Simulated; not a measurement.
# TmMn6Sb6, PBE: a self-consistent calculation at fixed positions

Program: an electronic-structure code (development build), plane waves with its own PAW datasets. The cell is a known structure type with other elements put in, then strained and with its atoms displaced. It was generated, and needn't be a real material.

## Input

Lengths are in Å, energies in eV and positions fractional. Keys for the starting density, mixing and convergence are left out.

```yaml
crystal:
  lattice:
    - [2.810096, 4.859795, 0.001353]
    - [-2.833315, 4.8732, 0.07688]
    - [-0.11812, 0.070641, 8.85792]
  atoms:
    - { symbol: Tm, position: [0.977709, 0.993804, 0.982954] }
    - { symbol: Mn, position: [0.486505, 0.537024, 0.241857] }
    - { symbol: Mn, position: [0.515395, 0.951242, 0.288708] }
    - { symbol: Mn, position: [0.958, 0.527319, 0.260079] }
    - { symbol: Mn, position: [0.979286, 0.492315, 0.757472] }
    - { symbol: Mn, position: [0.514868, 0.956381, 0.771623] }
    - { symbol: Mn, position: [0.477435, 0.488409, 0.747033] }
    - { symbol: Sb, position: [0.319162, 0.305884, 0.503685] }
    - { symbol: Sb, position: [0.64421, 0.72727, 0.511341] }
    - { symbol: Sb, position: [0.33082, 0.319823, 0.032594] }
    - { symbol: Sb, position: [0.66912, 0.638535, 0.006735] }
    - { symbol: Sb, position: [0.998795, 0.988497, 0.325135] }
    - { symbol: Sb, position: [0.956776, 0.957527, 0.641557] }
kpoints:
  mp_grid: { grid: [4, 4, 2], shift: [0.5, 0.0, 0.0] }
magnetization:
  spin_polarized: false
scf:
  occupations: { method: fermi_dirac }
  lower_state_search: "off"
hamiltonian:
  pseudopotentials: { kind: paw }
  xc: pbe
basis:
  ecutwfc: 420
```

## Result

- Free energy: -75207.0875 eV per cell, -5785.1606 eV per atom (its zero depends on the PAW datasets)
- Energy extrapolated to zero smearing: -75206.5280 eV per cell
- Valence electrons: 203
- k-points at the start of the run: 16
- Spin: not polarised

Electrons near each atom are the smooth valence density's integral over a sphere (radii in Å: Tm 1.40, Mn 1.40, Sb 1.40). The spheres may overlap, only waves up to 11 Å⁻¹ are summed, and the values aren't ionic charges.

| Atom | Electrons |
|---|---|
| Tm 1 | 20.90 |
| Mn 2 | 14.60 |
| Mn 3 | 14.95 |
| Mn 4 | 14.59 |
| Mn 5 | 14.44 |
| Mn 6 | 14.55 |
| Mn 7 | 14.32 |
| Sb 8 | 13.19 |
| Sb 9 | 13.47 |
| Sb 10 | 13.19 |
| Sb 11 | 13.34 |
| Sb 12 | 13.16 |
| Sb 13 | 13.17 |

Long-wave Fourier components of the smooth valence density, as its integral over the cell times exp(-iG·r), in electrons:

| h k l | d, Å | Re | Im |
|---|---|---|---|
| 0 0 1 | 8.855 | 5.01 | -1.05 |
| 0 1 0 | 4.890 | -2.08 | 14.8 |
| 1 0 0 | 4.872 | -7.46 | 9.18 |
| 1 1 0 | 4.866 | -12.2 | 1.19 |
| 0 0 2 | 4.427 | -19.2 | 4.70 |
| 0 1 1 | 4.338 | 1.56 | -2.50 |
| 1 0 -1 | 4.296 | 10.1 | 0.65 |
| 1 1 1 | 4.293 | 8.27 | -2.03 |
| 1 0 1 | 4.241 | 5.80 | 3.22 |
| 1 1 -1 | 4.236 | 20.1 | -1.92 |
| 0 1 -1 | 4.226 | -4.16 | -5.21 |
| 0 1 2 | 3.334 | 15.7 | 2.15 |
| 1 0 -2 | 3.301 | 12.0 | -3.95 |
| 1 1 2 | 3.301 | 14.1 | 0.69 |

This state isn't known to be the ground state.
